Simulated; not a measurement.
# Mg12F23, r2SCAN: a self-consistent calculation at fixed positions

Program: an electronic-structure code (development build), plane waves with its own PAW datasets. The cell is a crystal's, with a point defect. It was generated, and needn't be a real material.

## Input

Lengths are in Å, energies in eV and positions fractional. Keys for the starting density, mixing and convergence are left out.

```yaml
crystal:
  lattice:
    - [4.57385776, 4.57385776, 0.0]
    - [-4.57385776, 4.57385776, 0.0]
    - [0.0, 0.0, 9.05623836]
  atoms:
    - { symbol: Mg, position: [0.0, 0.996316541, 0.996867807], spin: 0.3333 }
    - { symbol: Mg, position: [0.0, 0.0, 0.333333333] }
    - { symbol: Mg, position: [0.0, 0.996316541, 0.66979886], spin: 0.3333 }
    - { symbol: Mg, position: [0.5, 0.5, 0.0] }
    - { symbol: Mg, position: [0.5, 0.5, 0.333333333] }
    - { symbol: Mg, position: [0.5, 0.5, 0.666666667] }
    - { symbol: Mg, position: [0.5, 0.0, 0.166666667] }
    - { symbol: Mg, position: [0.5, 0.0, 0.5] }
    - { symbol: Mg, position: [0.5, 0.0, 0.833333333] }
    - { symbol: Mg, position: [0.0, 0.5, 0.166666667] }
    - { symbol: Mg, position: [0.0, 0.5, 0.5] }
    - { symbol: Mg, position: [0.0, 0.505727013, 0.833333333], spin: 0.3333 }
    - { symbol: F, position: [0.304, 0.0, 0.0] }
    - { symbol: F, position: [0.304, 0.0, 0.333333333] }
    - { symbol: F, position: [0.304, 0.0, 0.666666667] }
    - { symbol: F, position: [0.804, 0.5, 0.0] }
    - { symbol: F, position: [0.804, 0.5, 0.333333333] }
    - { symbol: F, position: [0.804, 0.5, 0.666666667] }
    - { symbol: F, position: [0.696, 0.0, 0.0] }
    - { symbol: F, position: [0.696, 0.0, 0.333333333] }
    - { symbol: F, position: [0.696, 0.0, 0.666666667] }
    - { symbol: F, position: [0.196, 0.5, 0.0] }
    - { symbol: F, position: [0.196, 0.5, 0.333333333] }
    - { symbol: F, position: [0.196, 0.5, 0.666666667] }
    - { symbol: F, position: [0.5, 0.696, 0.166666667] }
    - { symbol: F, position: [0.5, 0.696, 0.5] }
    - { symbol: F, position: [0.5, 0.696, 0.833333333] }
    - { symbol: F, position: [0.0, 0.196, 0.166666667] }
    - { symbol: F, position: [0.0, 0.196, 0.5] }
    - { symbol: F, position: [0.0, 0.196, 0.833333333] }
    - { symbol: F, position: [0.5, 0.304, 0.166666667] }
    - { symbol: F, position: [0.5, 0.304, 0.5] }
    - { symbol: F, position: [0.5, 0.304, 0.833333333] }
    - { symbol: F, position: [0.0, 0.804, 0.166666667] }
    - { symbol: F, position: [0.0, 0.804, 0.5] }
kpoints:
  mp_grid: { grid: [3, 3, 2], shift: [0.5, 0.5, 0.5] }
magnetization:
  spin_polarized: true
scf:
  occupations: { method: fermi_dirac }
hamiltonian:
  pseudopotentials: { kind: paw }
  xc: r2scan
basis:
  ecutwfc: 500
```

## Result

- Free energy: -41805.1769 eV per cell, -1194.4336 eV per atom (its zero depends on the PAW datasets)
- Energy extrapolated to zero smearing: -41805.1768 eV per cell
- Valence electrons: 281
- k-points at the start of the run: 4
- Spin: collinear

Electrons near each atom are the smooth valence density's integral over a sphere (radii in Å: Mg 1.40, F 0.96). The spheres may overlap, only waves up to 11 Å⁻¹ are summed, and the values aren't ionic charges. The spin moments are the program's own, from other spheres that don't overlap.

| Atom | Electrons | Spin moment, μB |
|---|---|---|
| Mg 1 | 9.77 | -0.02 |
| Mg 2 | 10.03 | 0.00 |
| Mg 3 | 9.77 | -0.02 |
| Mg 4 | 10.04 | 0.00 |
| Mg 5 | 10.03 | 0.00 |
| Mg 6 | 10.04 | 0.00 |
| Mg 7 | 10.04 | 0.00 |
| Mg 8 | 10.04 | 0.00 |
| Mg 9 | 10.04 | 0.00 |
| Mg 10 | 10.04 | 0.00 |
| Mg 11 | 10.04 | 0.00 |
| Mg 12 | 9.76 | -0.02 |
| F 13 | 6.82 | -0.01 |
| F 14 | 6.82 | 0.00 |
| F 15 | 6.82 | -0.01 |
| F 16 | 6.82 | -0.01 |
| F 17 | 6.82 | 0.00 |
| F 18 | 6.82 | -0.01 |
| F 19 | 6.82 | -0.01 |
| F 20 | 6.82 | 0.00 |
| F 21 | 6.82 | -0.01 |
| F 22 | 6.82 | -0.01 |
| F 23 | 6.82 | 0.00 |
| F 24 | 6.82 | -0.01 |
| F 25 | 6.82 | 0.00 |
| F 26 | 6.82 | 0.00 |
| F 27 | 6.82 | -0.01 |
| F 28 | 6.82 | 0.00 |
| F 29 | 6.82 | 0.00 |
| F 30 | 6.81 | -0.02 |
| F 31 | 6.82 | 0.00 |
| F 32 | 6.82 | 0.00 |
| F 33 | 6.82 | 0.00 |
| F 34 | 6.82 | -0.01 |
| F 35 | 6.82 | -0.01 |

Long-wave Fourier components of the smooth valence density, as its integral over the cell times exp(-iG·r), in electrons:

| h k l | d, Å | Re | Im |
|---|---|---|---|
| 0 0 1 | 9.056 | -3.26 | -5.64 |
| 0 1 0 | 6.468 | -2.20 | -5.53 |
| 1 0 0 | 6.468 | -6.64 | 0.00 |
| 0 1 1 | 5.264 | 3.90 | -4.39 |
| 0 1 -1 | 5.264 | -5.75 | -1.18 |
| 1 0 1 | 5.264 | -3.10 | -5.36 |
| 1 0 -1 | 5.264 | -3.10 | 5.36 |
| 1 1 0 | 4.574 | -2.09 | -5.26 |
| 1 -1 0 | 4.574 | -2.09 | 5.26 |
| 0 0 2 | 4.528 | 2.85 | -4.95 |
| 1 1 1 | 4.083 | 3.70 | -4.17 |
| 1 1 -1 | 4.083 | -5.46 | -1.12 |
| 1 -1 1 | 4.083 | -5.46 | 1.12 |
| 1 -1 -1 | 4.083 | 3.70 | 4.17 |

This state isn't known to be the ground state.
